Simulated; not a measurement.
# MnKCs2F6, PBE: a self-consistent calculation at fixed positions

Program: an electronic-structure code (development build), plane waves with its own PAW datasets. The cell matches entry 1522258 of the Crystallography Open Database, at 0.997 times its volume per atom.

## Input

Lengths are in Å, energies in eV and positions fractional. Keys for the starting density, mixing and convergence are left out.

```yaml
crystal:
  lattice:
    - [0.0, 4.52947661, 4.52947661]
    - [4.52947661, 0.0, 4.52947661]
    - [4.52947661, 4.52947661, 0.0]
  atoms:
    - { symbol: Mn, position: [0.0, 0.0, 0.0] }
    - { symbol: K, position: [0.5, 0.5, 0.5] }
    - { symbol: Cs, position: [0.25, 0.25, 0.25] }
    - { symbol: Cs, position: [0.75, 0.75, 0.75] }
    - { symbol: F, position: [0.213, 0.213, 0.787] }
    - { symbol: F, position: [0.787, 0.787, 0.213] }
    - { symbol: F, position: [0.787, 0.213, 0.213] }
    - { symbol: F, position: [0.213, 0.787, 0.787] }
    - { symbol: F, position: [0.213, 0.787, 0.213] }
    - { symbol: F, position: [0.787, 0.213, 0.787] }
kpoints:
  mp_grid: { grid: [4, 4, 4], shift: [0.0, 0.0, 0.0] }
magnetization:
  spin_polarized: true
scf:
  occupations: { method: gaussian, width: 0.1412 }
hamiltonian:
  pseudopotentials: { kind: paw }
  xc: pbe
basis:
  ecutwfc: 420
```

## Result

- Free energy: -21638.7244 eV per cell, -2163.8724 eV per atom (its zero depends on the PAW datasets)
- Energy extrapolated to zero smearing: -21638.6878 eV per cell
- Valence electrons: 84
- k-points at the start of the run: 8
- Spin: collinear
- Total spin moment of the cell: about 4.0 μB

Electrons near each atom are the smooth valence density's integral over a sphere (radii in Å: Mn 1.40, K 1.40, Cs 1.40, F 0.96). The spheres may overlap, only waves up to 11 Å⁻¹ are summed, and the values aren't ionic charges. The spin moments are the program's own, from other spheres that don't overlap.

| Atom | Electrons | Spin moment, μB |
|---|---|---|
| Mn 1 | 15.18 | 3.25 |
| K 2 | 7.88 | 0.00 |
| Cs 3 | 6.70 | 0.00 |
| Cs 4 | 6.70 | 0.00 |
| F 5 | 6.71 | 0.04 |
| F 6 | 6.71 | 0.04 |
| F 7 | 6.71 | 0.04 |
| F 8 | 6.71 | 0.04 |
| F 9 | 6.71 | 0.04 |
| F 10 | 6.71 | 0.04 |

Long-wave Fourier components of the smooth valence density, as its integral over the cell times exp(-iG·r), in electrons:

| h k l | d, Å | Re | Im |
|---|---|---|---|
| 0 0 1 | 5.230 | 14.7 | 0.00 |
| 0 1 0 | 5.230 | 14.7 | 0.00 |
| 1 0 0 | 5.230 | 14.7 | 0.00 |
| 1 1 1 | 5.230 | 14.7 | 0.00 |
| 0 1 1 | 4.529 | 22.4 | 0.00 |
| 1 0 1 | 4.529 | 22.4 | 0.00 |
| 1 1 0 | 4.529 | 22.4 | 0.00 |
| 1 2 1 | 3.203 | 13.7 | 0.00 |
| 2 1 1 | 3.203 | 13.7 | 0.00 |
| 0 1 -1 | 3.203 | 13.7 | 0.00 |
| 1 0 -1 | 3.203 | 13.7 | 0.00 |
| 1 1 2 | 3.203 | 13.7 | 0.00 |
| 1 -1 0 | 3.203 | 13.7 | 0.00 |
| 0 1 2 | 2.731 | 3.07 | 0.00 |

This state isn't known to be the ground state.
